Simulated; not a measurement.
# Zr4S6, HSE06: a self-consistent calculation at fixed positions

Program: an electronic-structure code (development build), plane waves with its own PAW datasets. The cell is a known structure type with other elements put in, at an estimated volume. It was generated, and needn't be a real material.

## Input

Lengths are in Å, energies in eV and positions fractional. Keys for the starting density, mixing and convergence are left out.

```yaml
crystal:
  lattice:
    - [6.451727, 0.0, 0.0]
    - [-3.225863, 5.587359, 0.0]
    - [-3.225863, 1.86245, 5.794609]
  atoms:
    - { symbol: Zr, position: [0.35007, 0.64993, 0.05021] }
    - { symbol: Zr, position: [0.14993, 0.85007, 0.44979] }
    - { symbol: Zr, position: [0.64993, 0.35007, 0.94979] }
    - { symbol: Zr, position: [0.85007, 0.14993, 0.55021] }
    - { symbol: S, position: [0.5526, 0.75, 0.75] }
    - { symbol: S, position: [0.25, 0.0526, 0.75] }
    - { symbol: S, position: [0.9474, 0.4474, 0.75] }
    - { symbol: S, position: [0.4474, 0.25, 0.25] }
    - { symbol: S, position: [0.75, 0.9474, 0.25] }
    - { symbol: S, position: [0.0526, 0.5526, 0.25] }
kpoints:
  mp_grid: { grid: [2, 2, 2], shift: [0, 0, 0] }
magnetization:
  spin_polarized: false
scf:
  occupations: { method: fermi_dirac }
hamiltonian:
  pseudopotentials: { kind: paw }
  xc: hse06
basis:
  ecutwfc: 420
```

## Result

The hybrid ran on the mesh above. Its free energy and density were then corrected to a 4×4×3 mesh, by adding the change that a PBE run showed between the two meshes.

- Free energy: -22175.6877 eV per cell, -2217.5688 eV per atom (its zero depends on the PAW datasets)
- Valence electrons: 84
- k-points at the start of the run: 4
- Spin: not polarised

Electrons near each atom are the smooth valence density's integral over a sphere (radii in Å: Zr 1.40, S 1.32). The spheres may overlap, only waves up to 11 Å⁻¹ are summed, and the values aren't ionic charges.

| Atom | Electrons |
|---|---|
| Zr 1 | 10.01 |
| Zr 2 | 10.01 |
| Zr 3 | 10.01 |
| Zr 4 | 10.01 |
| S 5 | 5.56 |
| S 6 | 5.56 |
| S 7 | 5.56 |
| S 8 | 5.56 |
| S 9 | 5.56 |
| S 10 | 5.56 |

Long-wave Fourier components of the smooth valence density, as the integral over the cell of the density times exp(-iG·r), in electrons:

| h k l | d, Å | Re | Im |
|---|---|---|---|
| 0 1 1 | 4.700 | -13.6 | 0.00 |
| 1 -1 0 | 4.700 | -13.6 | 0.00 |
| 1 0 -1 | 4.700 | -13.6 | 0.00 |
| 1 0 1 | 3.430 | -19.3 | 0.00 |
| 1 -1 -2 | 3.430 | -19.3 | 0.00 |
| 0 1 -1 | 3.430 | -19.3 | 0.00 |
| 1 -2 -1 | 3.226 | 16.7 | 0.00 |
| 1 1 0 | 3.226 | 16.7 | 0.00 |
| 2 -1 -1 | 3.226 | 16.7 | 0.00 |
| 0 0 2 | 2.897 | 3.13 | 0.00 |
| 1 -2 0 | 2.818 | 11.9 | 0.00 |
| 1 -2 -2 | 2.818 | -11.9 | 0.00 |
| 1 1 1 | 2.818 | 11.9 | 0.00 |
| 1 1 -1 | 2.818 | -11.9 | 0.00 |

This state isn't known to be the ground state.
